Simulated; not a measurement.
# N3CO2H5, PBE: a self-consistent calculation at fixed positions

Program: an electronic-structure code (development build), plane waves with its own PAW datasets. The system is an isolated atom, molecule or cluster in a periodic box.

## Input

Lengths are in Å, energies in eV and positions fractional. Keys for the starting density, mixing and convergence are left out.

```yaml
crystal:
  lattice:
    - [9.183364, 0.0, 0.0]
    - [0.0, 10.650914, 0.0]
    - [0.0, 0.0, 10.501593]
  atoms:
    - { symbol: "N", position: [0.583476167, 0.435854537, 0.406211173] }
    - { symbol: C, position: [0.507638098, 0.42474543, 0.522297114] }
    - { symbol: O, position: [0.396128239, 0.50663513, 0.521851026] }
    - { symbol: "N", position: [0.400136264, 0.576998023, 0.637106097] }
    - { symbol: O, position: [0.597530598, 0.448386455, 0.640215354] }
    - { symbol: "N", position: [0.547476054, 0.565637488, 0.666070132] }
    - { symbol: H, position: [0.618136049, 0.524720513, 0.404564388] }
    - { symbol: H, position: [0.517736815, 0.407619309, 0.333929868] }
    - { symbol: H, position: [0.457641094, 0.329248332, 0.537492538] }
    - { symbol: H, position: [0.381863951, 0.670751668, 0.615950108] }
    - { symbol: H, position: [0.602690986, 0.63699623, 0.62217678] }
kpoints:
  mp_grid: { grid: [1, 1, 1], shift: [0.0, 0.0, 0.0] }
magnetization:
  spin_polarized: false
scf:
  occupations: { method: cold, width: 0.0967 }
  lower_state_search: "off"
hamiltonian:
  pseudopotentials: { kind: paw }
  xc: pbe
basis:
  ecutwfc: 420
```

## Result

- Free energy: -2611.6291 eV per cell, -237.4208 eV per atom (its zero depends on the PAW datasets)
- Energy extrapolated to zero smearing: -2611.6291 eV per cell
- Valence electrons: 36
- k-points at the start of the run: 1
- Spin: not polarised

Electrons near each atom are the smooth valence density's integral over a sphere (radii in Å: N 1.02, C 1.06, O 0.95, H 0.66). The spheres may overlap, only waves up to 11 Å⁻¹ are summed, and the values aren't ionic charges.

| Atom | Electrons |
|---|---|
| N 1 | 5.57 |
| C 2 | 5.17 |
| O 3 | 6.05 |
| N 4 | 5.56 |
| O 5 | 5.91 |
| N 6 | 5.76 |
| H 7 | 1.00 |
| H 8 | 0.95 |
| H 9 | 0.85 |
| H 10 | 0.93 |
| H 11 | 0.97 |

Long-wave Fourier components of the smooth valence density, as its integral over the cell times exp(-iG·r), in electrons:

| h k l | d, Å | Re | Im |
|---|---|---|---|
| 0 1 0 | 10.651 | -31.3 | -0.93 |
| 0 0 1 | 10.502 | -26.3 | 11.2 |
| 1 0 0 | 9.183 | -29.5 | 1.46 |
| 0 1 1 | 7.478 | 19.2 | -7.83 |
| 0 1 -1 | 7.478 | 26.7 | 11.4 |
| 1 1 0 | 6.955 | 28.5 | -0.30 |
| 1 -1 0 | 6.955 | 22.7 | -2.42 |
| 1 0 1 | 6.913 | 22.1 | -9.07 |
| 1 0 -1 | 6.913 | 20.8 | 9.16 |
| 1 1 1 | 5.799 | -18.1 | 6.75 |
| 1 1 -1 | 5.799 | -23.5 | -10.3 |
| 1 -1 1 | 5.799 | -20.2 | 8.77 |
| 1 -1 -1 | 5.799 | -13.1 | -5.37 |
| 0 2 0 | 5.325 | 20.4 | 1.68 |

This state isn't known to be the ground state.
